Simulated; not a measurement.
# SiCH5, HSE06: a self-consistent calculation at fixed positions

Program: an electronic-structure code (development build), plane waves with its own PAW datasets. The system is an isolated atom, molecule or cluster in a periodic box.

## Input

Lengths are in Å, energies in eV and positions fractional. Keys for the starting density, mixing and convergence are left out.

```yaml
crystal:
  lattice:
    - [13.173473, 0.0, 0.0]
    - [0.0, 12.490504, 0.0]
    - [0.0, 0.0, 12.258917]
  atoms:
    - { symbol: Si, position: [0.540448972, 0.524358591, 0.484942314] }
    - { symbol: C, position: [0.426236274, 0.451874197, 0.425641829], spin: 1.0 }
    - { symbol: H, position: [0.630113204, 0.46398599, 0.453117323] }
    - { symbol: H, position: [0.533283679, 0.532225576, 0.599494945] }
    - { symbol: H, position: [0.545577395, 0.625597282, 0.433773163] }
    - { symbol: H, position: [0.445207277, 0.374402718, 0.400505055] }
    - { symbol: H, position: [0.369886796, 0.446530137, 0.491396031] }
kpoints:
  mp_grid: { grid: [1, 1, 1], shift: [0, 0, 0] }
magnetization:
  spin_polarized: true
scf:
  occupations: { method: fermi_dirac }
hamiltonian:
  pseudopotentials: { kind: paw }
  xc: hse06
basis:
  ecutwfc: 420
```

## Result

- Free energy: -964.8768 eV per cell, -137.8395 eV per atom (its zero depends on the PAW datasets)
- Valence electrons: 13
- k-points at the start of the run: 1
- Spin: collinear
- Total spin moment of the cell: about 1.0 μB

Electrons near each atom are the smooth valence density's integral over a sphere (radii in Å: Si 1.40, C 1.06, H 0.66). The spheres may overlap, only waves up to 11 Å⁻¹ are summed, and the values aren't ionic charges. The spin moments are the program's own, from other spheres that don't overlap.

| Atom | Electrons | Spin moment, μB |
|---|---|---|
| Si 1 | 4.29 | 0.00 |
| C 2 | 4.13 | 0.15 |
| H 3 | 0.75 | 0.01 |
| H 4 | 0.77 | 0.01 |
| H 5 | 0.77 | 0.01 |
| H 6 | 0.93 | 0.00 |
| H 7 | 0.86 | 0.00 |

Long-wave Fourier components of the smooth valence density, as its integral over the cell times exp(-iG·r), in electrons:

| h k l | d, Å | Re | Im |
|---|---|---|---|
| 1 0 0 | 13.174 | -11.2 | -0.64 |
| 0 1 0 | 12.491 | -11.6 | -0.90 |
| 0 0 1 | 12.259 | -11.5 | -2.88 |
| 1 1 0 | 9.064 | 8.83 | 1.16 |
| 1 -1 0 | 9.064 | 11.1 | -0.05 |
| 1 0 1 | 8.974 | 9.19 | 2.92 |
| 1 0 -1 | 8.974 | 10.7 | -1.94 |
| 0 1 1 | 8.749 | 9.52 | 3.16 |
| 0 1 -1 | 8.749 | 11.0 | -1.68 |
| 1 1 1 | 7.288 | -6.53 | -2.55 |
| 1 1 -1 | 7.288 | -9.12 | 0.73 |
| 1 -1 1 | 7.288 | -9.82 | -2.36 |
| 1 -1 -1 | 7.288 | -9.85 | 2.46 |
| 2 0 0 | 6.587 | 7.00 | 1.05 |

This state isn't known to be the ground state.
